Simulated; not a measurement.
# In4P4Eu2, revPBE: a self-consistent calculation at fixed positions

Program: an electronic-structure code (development build), plane waves with its own PAW datasets. The cell is disordered. It was generated, and needn't be a real material.

## Input

Lengths are in Å, energies in eV and positions fractional. Keys for the starting density, mixing and convergence are left out.

```yaml
crystal:
  lattice:
    - [7.622619, -0.652094, 0.924182]
    - [0.273383, 4.868465, -0.060388]
    - [-1.212338, 0.254396, 7.655266]
  atoms:
    - { symbol: In, position: [0.962217, 0.572025, 0.700223] }
    - { symbol: In, position: [0.796023, 0.21648, 0.974922] }
    - { symbol: In, position: [0.39275, 0.122555, 0.895595] }
    - { symbol: In, position: [0.527963, 0.288848, 0.25629] }
    - { symbol: P, position: [0.405408, 0.62305, 0.708448] }
    - { symbol: P, position: [0.616174, 0.708564, 0.018978] }
    - { symbol: P, position: [0.869062, 0.414757, 0.36198] }
    - { symbol: P, position: [0.798244, 0.908511, 0.285938] }
    - { symbol: Eu, position: [0.16124, 0.609732, 0.102501] }
    - { symbol: Eu, position: [0.191206, 0.077667, 0.495179] }
kpoints:
  mp_grid: { grid: [3, 4, 3], shift: [0.5, 0.0, 0.5] }
magnetization:
  spin_polarized: false
scf:
  occupations: { method: fermi_dirac, width: 0.0433 }
  lower_state_search: "off"
hamiltonian:
  pseudopotentials: { kind: paw }
  xc: revpbe
basis:
  ecutwfc: 420
```

## Result

- Free energy: -42981.4196 eV per cell, -4298.1420 eV per atom (its zero depends on the PAW datasets)
- Energy extrapolated to zero smearing: -42981.2916 eV per cell
- Valence electrons: 106
- k-points at the start of the run: 19
- Spin: not polarised

Electrons near each atom are the smooth valence density's integral over a sphere (radii in Å: In 1.40, P 1.39, Eu 1.40). The spheres may overlap, only waves up to 11 Å⁻¹ are summed, and the values aren't ionic charges.

| Atom | Electrons |
|---|---|
| In 1 | 11.36 |
| In 2 | 11.41 |
| In 3 | 11.42 |
| In 4 | 11.42 |
| P 5 | 4.14 |
| P 6 | 4.25 |
| P 7 | 4.33 |
| P 8 | 4.29 |
| Eu 9 | 14.68 |
| Eu 10 | 14.68 |

Long-wave Fourier components of the smooth valence density, as its integral over the cell times exp(-iG·r), in electrons:

| h k l | d, Å | Re | Im |
|---|---|---|---|
| 0 0 1 | 7.748 | 13.2 | -4.89 |
| 1 0 0 | 7.697 | 4.93 | -10.6 |
| 1 0 -1 | 5.569 | -11.8 | 2.24 |
| 1 0 1 | 5.358 | -6.91 | 13.4 |
| 0 1 0 | 4.874 | -4.19 | -14.6 |
| 1 -1 0 | 4.175 | -16.0 | -18.8 |
| 0 1 1 | 4.146 | -11.7 | 0.90 |
| 0 1 -1 | 4.106 | -2.57 | -2.12 |
| 1 1 0 | 4.063 | -5.08 | 7.55 |
| 0 0 2 | 3.874 | 6.84 | -1.57 |
| 2 0 0 | 3.848 | -3.67 | 0.75 |
| 1 -1 -1 | 3.722 | -22.4 | 13.1 |
| 1 -1 1 | 3.630 | -18.2 | 7.53 |
| 1 1 -1 | 3.615 | -7.30 | 30.5 |

This state isn't known to be the ground state.
